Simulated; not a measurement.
# Nd2Ni4, PBE: a self-consistent calculation at fixed positions

Program: an electronic-structure code (development build), plane waves with its own PAW datasets. The cell is a known structure type with other elements put in, at an estimated volume. It was generated, and needn't be a real material.

## Input

Lengths are in Å, energies in eV and positions fractional. Keys for the starting density, mixing and convergence are left out.

```yaml
crystal:
  lattice:
    - [0.0, 3.656471, 3.656471]
    - [3.656471, 0.0, 3.656471]
    - [3.656471, 3.656471, 0.0]
  atoms:
    - { symbol: Nd, position: [0.0, 0.0, 0.0] }
    - { symbol: Nd, position: [0.25, 0.25, 0.25] }
    - { symbol: Ni, position: [0.625, 0.625, 0.625] }
    - { symbol: Ni, position: [0.125, 0.625, 0.625] }
    - { symbol: Ni, position: [0.625, 0.625, 0.125] }
    - { symbol: Ni, position: [0.625, 0.125, 0.625] }
kpoints:
  mp_grid: { grid: [4, 4, 4], shift: [0.0, 0.0, 0.0] }
magnetization:
  spin_polarized: false
scf:
  occupations: { method: fermi_dirac }
  lower_state_search: "off"
hamiltonian:
  pseudopotentials: { kind: paw }
  xc: pbe
basis:
  ecutwfc: 420
```

## Result

- Free energy: -38020.3465 eV per cell, -6336.7244 eV per atom (its zero depends on the PAW datasets)
- Energy extrapolated to zero smearing: -38019.8099 eV per cell
- Valence electrons: 100
- k-points at the start of the run: 8
- Spin: not polarised

Electrons near each atom are the smooth valence density's integral over a sphere (radii in Å: Nd 1.40, Ni 1.38). The spheres may overlap, only waves up to 11 Å⁻¹ are summed, and the values aren't ionic charges.

| Atom | Electrons |
|---|---|
| Nd 1 | 11.73 |
| Nd 2 | 11.73 |
| Ni 3 | 17.66 |
| Ni 4 | 17.66 |
| Ni 5 | 17.66 |
| Ni 6 | 17.66 |

Long-wave Fourier components of the smooth valence density, as its integral over the cell times exp(-iG·r), in electrons:

| h k l | d, Å | Re | Im |
|---|---|---|---|
| 0 1 0 | 4.222 | -12.7 | 12.7 |
| 1 0 0 | 4.222 | -12.7 | 12.7 |
| 1 1 1 | 4.222 | -12.7 | -12.7 |
| 0 0 1 | 4.222 | -12.7 | 12.7 |
| 1 1 2 | 2.586 | 10.5 | 0.00 |
| 1 2 1 | 2.586 | 10.5 | 0.00 |
| 1 -1 0 | 2.586 | 10.5 | 0.00 |
| 2 1 1 | 2.586 | 10.5 | 0.00 |
| 0 1 -1 | 2.586 | 10.5 | 0.00 |
| 1 0 -1 | 2.586 | 10.5 | 0.00 |
| 0 2 1 | 2.205 | 19.9 | 19.9 |
| 1 2 2 | 2.205 | 19.9 | -19.9 |
| 2 0 1 | 2.205 | 19.9 | 19.9 |
| 2 1 2 | 2.205 | 19.9 | -19.9 |

This state isn't known to be the ground state.
